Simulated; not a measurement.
# H4Ti2Fe2, PBE: a self-consistent calculation at fixed positions

Program: an electronic-structure code (development build), plane waves with its own PAW datasets. The cell matches entry 1525207 of the Crystallography Open Database, at 1.003 times its volume per atom.

## Input

Lengths are in Å, energies in eV and positions fractional. Keys for the starting density, mixing and convergence are left out.

```yaml
crystal:
  lattice:
    - [4.71245, 0.0, 0.0]
    - [-0.577035, 4.665896, 0.0]
    - [0.0, 0.0, 2.83768]
  atoms:
    - { symbol: H, position: [0.0, 0.0, 0.0] }
    - { symbol: Ti, position: [0.274, 0.231, 0.5] }
    - { symbol: Ti, position: [0.726, 0.769, 0.5] }
    - { symbol: H, position: [0.5, 0.0, 0.0] }
    - { symbol: H, position: [0.0, 0.5, 0.5] }
    - { symbol: H, position: [0.5, 0.5, 0.0] }
    - { symbol: Fe, position: [0.2, 0.736, 0.0] }
    - { symbol: Fe, position: [0.8, 0.264, 0.0] }
kpoints:
  mp_grid: { grid: [4, 4, 6], shift: [0.5, 0.0, 0.5] }
magnetization:
  spin_polarized: false
scf:
  occupations: { method: fermi_dirac }
  lower_state_search: "off"
hamiltonian:
  pseudopotentials: { kind: paw }
  xc: pbe
basis:
  ecutwfc: 420
```

## Result

- Free energy: -14025.7897 eV per cell, -1753.2237 eV per atom (its zero depends on the PAW datasets)
- Energy extrapolated to zero smearing: -14025.6938 eV per cell
- Valence electrons: 60
- k-points at the start of the run: 24
- Spin: not polarised

Electrons near each atom are the smooth valence density's integral over a sphere (radii in Å: H 0.66, Ti 1.40, Fe 1.40). The spheres may overlap, only waves up to 11 Å⁻¹ are summed, and the values aren't ionic charges.

| Atom | Electrons |
|---|---|
| H 1 | 0.77 |
| Ti 2 | 11.13 |
| Ti 3 | 11.13 |
| H 4 | 0.71 |
| H 5 | 0.70 |
| H 6 | 0.69 |
| Fe 7 | 16.13 |
| Fe 8 | 16.13 |

Long-wave Fourier components of the smooth valence density, as its integral over the cell times exp(-iG·r), in electrons:

| h k l | d, Å | Re | Im |
|---|---|---|---|
| 1 0 0 | 4.677 | 5.69 | 0.00 |
| 0 1 0 | 4.666 | -0.14 | 0.00 |
| 1 -1 0 | 3.527 | -8.52 | 0.00 |
| 1 1 0 | 3.117 | 6.59 | 0.00 |
| 0 0 1 | 2.838 | 9.50 | 0.00 |
| 1 0 1 | 2.426 | 6.90 | 0.00 |
| 1 0 -1 | 2.426 | 6.90 | 0.00 |
| 0 1 1 | 2.425 | -2.12 | 0.00 |
| 0 1 -1 | 2.425 | -2.12 | 0.00 |
| 2 0 0 | 2.338 | -24.6 | 0.00 |
| 0 2 0 | 2.333 | -28.1 | 0.00 |
| 1 -1 1 | 2.211 | -27.4 | 0.00 |
| 1 -1 -1 | 2.211 | -27.4 | 0.00 |
| 2 -1 0 | 2.202 | -13.8 | 0.00 |

This state isn't known to be the ground state.
